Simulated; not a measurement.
# Cu6Ga2, PBE: a self-consistent calculation at fixed positions

Program: an electronic-structure code (development build), plane waves with its own PAW datasets. The cell is a known structure type with other elements put in, then strained and with its atoms displaced. It was generated, and needn't be a real material.

## Input

Lengths are in Å, energies in eV and positions fractional. Keys for the starting density, mixing and convergence are left out.

```yaml
crystal:
  lattice:
    - [4.185343, 0.000962, -0.006106]
    - [-2.091838, 3.626839, 0.00138]
    - [-0.010723, -0.003392, 7.342961]
  atoms:
    - { symbol: Cu, position: [0.011578, 0.003564, 0.199429] }
    - { symbol: Cu, position: [0.012305, 0.015446, 0.799582] }
    - { symbol: Ga, position: [0.315157, 0.645362, 0.292863] }
    - { symbol: Ga, position: [0.663061, 0.342848, 0.702274] }
    - { symbol: Cu, position: [0.312773, 0.646491, 0.5877] }
    - { symbol: Cu, position: [0.659723, 0.332093, 0.420183] }
    - { symbol: Cu, position: [0.327483, 0.662449, 0.958741] }
    - { symbol: Cu, position: [0.675924, 0.343159, 0.052462] }
kpoints:
  mp_grid: { grid: [5, 5, 3], shift: [0.0, 0.0, 0.0] }
magnetization:
  spin_polarized: false
scf:
  occupations: { method: methfessel_paxton, width: 0.1171 }
  lower_state_search: "off"
hamiltonian:
  pseudopotentials: { kind: paw }
  xc: pbe
basis:
  ecutwfc: 420
```

## Result

- Free energy: -47315.9151 eV per cell, -5914.4894 eV per atom (its zero depends on the PAW datasets)
- Energy extrapolated to zero smearing: -47315.9140 eV per cell
- Valence electrons: 140
- k-points at the start of the run: 38
- Spin: not polarised

Electrons near each atom are the smooth valence density's integral over a sphere (radii in Å: Cu 1.40, Ga 1.40). The spheres may overlap, only waves up to 11 Å⁻¹ are summed, and the values aren't ionic charges.

| Atom | Electrons |
|---|---|
| Cu 1 | 18.57 |
| Cu 2 | 18.55 |
| Ga 3 | 12.51 |
| Ga 4 | 12.62 |
| Cu 5 | 18.77 |
| Cu 6 | 18.83 |
| Cu 7 | 18.63 |
| Cu 8 | 18.63 |

Long-wave Fourier components of the smooth valence density, as its integral over the cell times exp(-iG·r), in electrons:

| h k l | d, Å | Re | Im |
|---|---|---|---|
| 0 0 1 | 7.343 | 7.70 | -0.51 |
| 0 0 2 | 3.671 | -0.47 | -3.31 |
| 0 1 0 | 3.627 | -14.4 | -3.18 |
| 1 0 0 | 3.626 | -6.65 | -4.10 |
| 1 -1 0 | 3.625 | -8.68 | -1.17 |
| 1 0 -1 | 3.255 | 5.46 | -0.41 |
| 0 1 -1 | 3.253 | 15.2 | 1.57 |
| 1 -1 -1 | 3.253 | 15.4 | 0.43 |
| 0 1 1 | 3.251 | 7.10 | 1.63 |
| 1 -1 1 | 3.248 | 4.26 | 1.40 |
| 1 0 1 | 3.247 | 15.7 | -0.01 |
| 1 0 -2 | 2.584 | -32.4 | 2.31 |
| 1 -1 -2 | 2.582 | -32.1 | -1.26 |
| 0 1 -2 | 2.582 | -33.0 | -1.53 |

This state isn't known to be the ground state.
